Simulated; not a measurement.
# Mn6Rh2, a composed functional: a self-consistent calculation at fixed positions

Program: an electronic-structure code (development build), plane waves with its own PAW datasets. The cell is strained, with displaced atoms. It was generated, and needn't be a real material.

## Input

Lengths are in Å, energies in eV and positions fractional. Keys for the starting density, mixing and convergence are left out.

```yaml
crystal:
  lattice:
    - [7.601051, 0.033785, -0.075399]
    - [0.016893, 3.814409, -0.027065]
    - [-0.0377, -0.027065, 3.800801]
  atoms:
    - { symbol: Mn, position: [0.010808, 0.429642, 0.489857] }
    - { symbol: Mn, position: [0.478734, 0.476503, 0.483524] }
    - { symbol: Mn, position: [0.230079, 0.010827, 0.456677] }
    - { symbol: Mn, position: [0.751142, 0.043781, 0.474033] }
    - { symbol: Mn, position: [0.227921, 0.48945, 0.033551] }
    - { symbol: Mn, position: [0.770517, 0.510578, 0.977414] }
    - { symbol: Rh, position: [0.000437, 0.016301, 0.034847] }
    - { symbol: Rh, position: [0.495993, 0.002589, 0.005106] }
kpoints:
  mp_grid: { grid: [2, 3, 3], shift: [0, 0, 0] }
magnetization:
  spin_polarized: false
scf:
  occupations: { method: gaussian, width: 0.0648 }
hamiltonian:
  pseudopotentials: { kind: paw }
  xc:
    exchange: pbe
    correlation: pbe
    exx: [{ coeff: 0.178, omega: 1.195 }, { coeff: 0.054 }]
basis:
  ecutwfc: 420
```

## Result

The hybrid ran on the mesh above. Its free energy and density were then corrected to a 3×5×5 mesh, by adding the change that a PBE run showed between the two meshes.

- Free energy: -36189.6911 eV per cell, -4523.7114 eV per atom (its zero depends on the PAW datasets)
- Valence electrons: 124
- k-points at the start of the run: 10
- Spin: not polarised

Electrons near each atom are the smooth valence density's integral over a sphere (radii in Å: Mn 1.40, Rh 1.40). The spheres may overlap, only waves up to 11 Å⁻¹ are summed, and the values aren't ionic charges.

| Atom | Electrons |
|---|---|
| Mn 1 | 14.95 |
| Mn 2 | 14.44 |
| Mn 3 | 14.84 |
| Mn 4 | 14.54 |
| Mn 5 | 14.74 |
| Mn 6 | 14.49 |
| Rh 7 | 16.59 |
| Rh 8 | 16.22 |

Long-wave Fourier components of the smooth valence density, as the integral over the cell of the density times exp(-iG·r), in electrons:

| h k l | d, Å | Re | Im |
|---|---|---|---|
| 1 0 0 | 7.600 | 5.69 | -3.14 |
| 0 1 0 | 3.814 | 2.43 | -12.4 |
| 0 0 1 | 3.800 | 1.64 | -11.1 |
| 2 0 0 | 3.800 | 2.31 | -0.90 |
| 1 0 -1 | 3.426 | 6.42 | 3.99 |
| 1 1 0 | 3.421 | -0.45 | -2.80 |
| 1 -1 0 | 3.397 | -0.98 | 5.81 |
| 1 0 1 | 3.372 | -4.22 | -0.54 |
| 2 0 -1 | 2.714 | 1.91 | 0.50 |
| 0 1 -1 | 2.711 | 1.37 | 12.1 |
| 2 1 0 | 2.704 | 0.80 | -6.36 |
| 2 -1 0 | 2.680 | 2.03 | 0.35 |
| 0 1 1 | 2.673 | -1.64 | 3.38 |
| 2 0 1 | 2.661 | -0.89 | 1.96 |

This state isn't known to be the ground state. Spin polarisation was switched off, and a magnetic state may lie much lower.
